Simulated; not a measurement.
# F6KTl2Mo, r2SCAN0: a self-consistent calculation at fixed positions

Program: an electronic-structure code (development build), plane waves with its own PAW datasets. The cell matches entry 1527541 of the Crystallography Open Database, at 0.983 times its volume per atom.

## Input

Lengths are in Å, energies in eV and positions fractional. Keys for the starting density, mixing and convergence are left out.

```yaml
crystal:
  lattice:
    - [0.0, 4.46211, 4.46211]
    - [4.46211, 0.0, 4.46211]
    - [4.46211, 4.46211, 0.0]
  atoms:
    - { symbol: F, position: [0.773, 0.227, 0.227] }
    - { symbol: F, position: [0.227, 0.773, 0.227] }
    - { symbol: F, position: [0.227, 0.773, 0.773] }
    - { symbol: F, position: [0.773, 0.227, 0.773] }
    - { symbol: F, position: [0.227, 0.227, 0.773] }
    - { symbol: F, position: [0.773, 0.773, 0.227] }
    - { symbol: K, position: [0.5, 0.5, 0.5] }
    - { symbol: Tl, position: [0.25, 0.25, 0.25] }
    - { symbol: Tl, position: [0.75, 0.75, 0.75] }
    - { symbol: Mo, position: [0.0, 0.0, 0.0] }
kpoints:
  mp_grid: { grid: [2, 2, 2], shift: [0, 0, 0] }
magnetization:
  spin_polarized: false
scf:
  occupations: { method: fermi_dirac }
hamiltonian:
  pseudopotentials: { kind: paw }
  xc: r2scan0
basis:
  ecutwfc: 500
```

## Result

The hybrid ran on the mesh above. Its free energy and density were then corrected to a 4×4×4 mesh, by adding the change that an r2SCAN run showed between the two meshes.

- Free energy: -34280.0760 eV per cell, -3428.0076 eV per atom (its zero depends on the PAW datasets)
- Valence electrons: 91
- k-points at the start of the run: 3
- Spin: not polarised

Electrons near each atom are the smooth valence density's integral over a sphere (radii in Å: F 0.96, K 1.40, Tl 1.40, Mo 1.40). The spheres may overlap, only waves up to 11 Å⁻¹ are summed, and the values aren't ionic charges.

| Atom | Electrons |
|---|---|
| F 1 | 6.77 |
| F 2 | 6.77 |
| F 3 | 6.77 |
| F 4 | 6.77 |
| F 5 | 6.77 |
| F 6 | 6.77 |
| K 7 | 7.97 |
| Tl 8 | 11.07 |
| Tl 9 | 11.07 |
| Mo 10 | 12.89 |

Long-wave Fourier components of the smooth valence density, as its integral over the cell times exp(-iG·r), in electrons:

| h k l | d, Å | Re | Im |
|---|---|---|---|
| 0 0 1 | 5.152 | 9.49 | 0.00 |
| 0 1 0 | 5.152 | 9.49 | 0.00 |
| 1 0 0 | 5.152 | 9.49 | 0.00 |
| 1 1 1 | 5.152 | 9.49 | 0.00 |
| 0 1 1 | 4.462 | 11.5 | 0.00 |
| 1 0 1 | 4.462 | 11.5 | 0.00 |
| 1 1 0 | 4.462 | 11.5 | 0.00 |
| 0 1 -1 | 3.155 | 17.4 | 0.00 |
| 1 0 -1 | 3.155 | 17.4 | 0.00 |
| 1 1 2 | 3.155 | 17.4 | 0.00 |
| 1 2 1 | 3.155 | 17.4 | 0.00 |
| 1 -1 0 | 3.155 | 17.4 | 0.00 |
| 2 1 1 | 3.155 | 17.4 | 0.00 |
| 0 1 2 | 2.691 | 0.86 | 0.00 |

This state isn't known to be the ground state.
